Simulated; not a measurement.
# Ge4Ba2, r2SCAN: a self-consistent calculation at fixed positions

Program: an electronic-structure code (development build), plane waves with its own PAW datasets. The cell is strained, with displaced atoms. It was generated, and needn't be a real material.

## Input

Lengths are in Å, energies in eV and positions fractional. Keys for the starting density, mixing and convergence are left out.

```yaml
crystal:
  lattice:
    - [-0.047218, 4.709873, -0.184771]
    - [4.74331, -0.047218, -0.057399]
    - [2.436732, 2.616814, -7.106132]
  atoms:
    - { symbol: Ge, position: [0.43237, 0.420552, 0.151342] }
    - { symbol: Ge, position: [0.1624, 0.653627, 0.671074] }
    - { symbol: Ge, position: [0.336306, 0.846599, 0.333393] }
    - { symbol: Ge, position: [0.572139, 0.582719, 0.828968] }
    - { symbol: Ba, position: [0.007598, 0.983851, 0.00665] }
    - { symbol: Ba, position: [0.736092, 0.248685, 0.505056] }
kpoints:
  mp_grid: { grid: [4, 4, 3], shift: [0.0, 0.5, 0.0] }
magnetization:
  spin_polarized: false
scf:
  occupations: { method: cold, width: 0.0423 }
  lower_state_search: "off"
hamiltonian:
  pseudopotentials: { kind: paw }
  xc: r2scan
basis:
  ecutwfc: 500
```

## Result

- Free energy: -29143.5433 eV per cell, -4857.2572 eV per atom (its zero depends on the PAW datasets)
- Energy extrapolated to zero smearing: -29143.5433 eV per cell
- Valence electrons: 76
- k-points at the start of the run: 24
- Spin: not polarised

Electrons near each atom are the smooth valence density's integral over a sphere (radii in Å: Ge 1.40, Ba 1.40). The spheres may overlap, only waves up to 11 Å⁻¹ are summed, and the values aren't ionic charges.

| Atom | Electrons |
|---|---|
| Ge 1 | 13.09 |
| Ge 2 | 13.08 |
| Ge 3 | 13.04 |
| Ge 4 | 13.15 |
| Ba 5 | 7.41 |
| Ba 6 | 7.40 |

Long-wave Fourier components of the smooth valence density, as its integral over the cell times exp(-iG·r), in electrons:

| h k l | d, Å | Re | Im |
|---|---|---|---|
| 0 0 1 | 6.967 | 1.04 | 0.93 |
| 1 0 1 | 4.564 | -13.2 | 12.9 |
| 0 1 1 | 4.525 | -14.7 | -15.7 |
| 0 1 0 | 4.453 | -14.4 | 14.0 |
| 1 0 0 | 4.347 | -15.5 | -14.0 |
| 0 0 2 | 3.483 | -11.6 | -1.47 |
| 1 0 2 | 3.444 | 4.45 | 3.82 |
| 1 -1 0 | 3.374 | -0.02 | -1.12 |
| 0 1 2 | 3.362 | 2.74 | -2.98 |
| 1 1 1 | 3.302 | 0.06 | 0.75 |
| 0 1 -1 | 3.276 | 2.66 | 6.48 |
| 1 0 -1 | 3.178 | 1.77 | -4.23 |
| 1 -1 1 | 3.084 | 24.9 | -0.06 |
| 1 1 2 | 3.074 | 27.5 | 0.67 |

This state isn't known to be the ground state.
